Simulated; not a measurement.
# SeTb2Si4Al6, a composed functional: a self-consistent calculation at fixed positions

Program: an electronic-structure code (development build), plane waves with its own PAW datasets. The cell is a known structure type with other elements put in, then strained and with its atoms displaced. It was generated, and needn't be a real material.

## Input

Lengths are in Å, energies in eV and positions fractional. Keys for the starting density, mixing and convergence are left out.

```yaml
crystal:
  lattice:
    - [2.007259, 3.555761, -0.111353]
    - [-2.149868, 3.638097, -0.067927]
    - [-0.12703, -2.814039, 17.020167]
  atoms:
    - { symbol: Se, position: [0.886676, 0.042397, 0.976411] }
    - { symbol: Tb, position: [0.473938, 0.410322, 0.290193] }
    - { symbol: Tb, position: [0.634573, 0.594912, 0.704068] }
    - { symbol: Si, position: [0.175584, 0.105549, 0.420293] }
    - { symbol: Si, position: [0.966105, 0.854044, 0.586257] }
    - { symbol: Al, position: [0.600072, 0.781831, 0.039672] }
    - { symbol: Al, position: [0.365126, 0.320002, 0.956677] }
    - { symbol: Al, position: [0.751278, 0.846425, 0.444666] }
    - { symbol: Al, position: [0.215502, 0.199563, 0.537299] }
    - { symbol: Si, position: [0.720349, 0.706554, 0.186919] }
    - { symbol: Si, position: [0.22059, 0.320102, 0.797298] }
    - { symbol: Al, position: [0.007556, 0.07287, 0.151358] }
    - { symbol: Al, position: [0.92945, 0.995666, 0.846685] }
kpoints:
  mp_grid: { grid: [5, 5, 1], shift: [0.5, 0.0, 0.0] }
magnetization:
  spin_polarized: false
scf:
  occupations: { method: fermi_dirac }
  lower_state_search: "off"
hamiltonian:
  pseudopotentials: { kind: paw }
  xc:
    exchange: { pbe: { weight: 1.0, kappa: 0.663, mu: 0.109 } }
    correlation: lyp
basis:
  ecutwfc: 420
```

## Result

- Free energy: -30576.2866 eV per cell, -2352.0220 eV per atom (its zero depends on the PAW datasets)
- Energy extrapolated to zero smearing: -30575.4003 eV per cell
- Valence electrons: 88
- k-points at the start of the run: 13
- Spin: not polarised

Electrons near each atom are the smooth valence density's integral over a sphere (radii in Å: Se 1.40, Tb 1.40, Si 1.40, Al 1.40). The spheres may overlap, only waves up to 11 Å⁻¹ are summed, and the values aren't ionic charges.

| Atom | Electrons |
|---|---|
| Se 1 | 15.78 |
| Tb 2 | 16.87 |
| Tb 3 | 16.97 |
| Si 4 | 3.93 |
| Si 5 | 3.48 |
| Al 6 | 2.30 |
| Al 7 | 3.28 |
| Al 8 | 2.54 |
| Al 9 | 2.62 |
| Si 10 | 3.52 |
| Si 11 | 3.57 |
| Al 12 | 2.22 |
| Al 13 | 2.39 |

Long-wave Fourier components of the smooth valence density, as its integral over the cell times exp(-iG·r), in electrons:

| h k l | d, Å | Re | Im |
|---|---|---|---|
| 0 0 1 | 16.942 | 4.89 | 2.19 |
| 0 0 2 | 8.471 | -10.8 | 3.18 |
| 0 0 3 | 5.647 | 27.7 | 6.18 |
| 0 0 4 | 4.235 | 23.2 | 8.83 |
| 0 1 0 | 3.650 | -6.72 | -2.96 |
| 0 1 -1 | 3.626 | 26.0 | -5.07 |
| 1 1 -1 | 3.595 | -8.80 | 12.7 |
| 1 1 0 | 3.532 | 18.4 | 0.67 |
| 1 0 -1 | 3.522 | 21.9 | 0.20 |
| 1 0 0 | 3.515 | -9.53 | 14.4 |
| 0 1 1 | 3.512 | 3.70 | -2.12 |
| 1 1 -2 | 3.502 | 12.9 | 2.22 |
| 0 1 -2 | 3.451 | 19.6 | -6.93 |
| 0 0 5 | 3.388 | -10.1 | 6.11 |

This state isn't known to be the ground state.
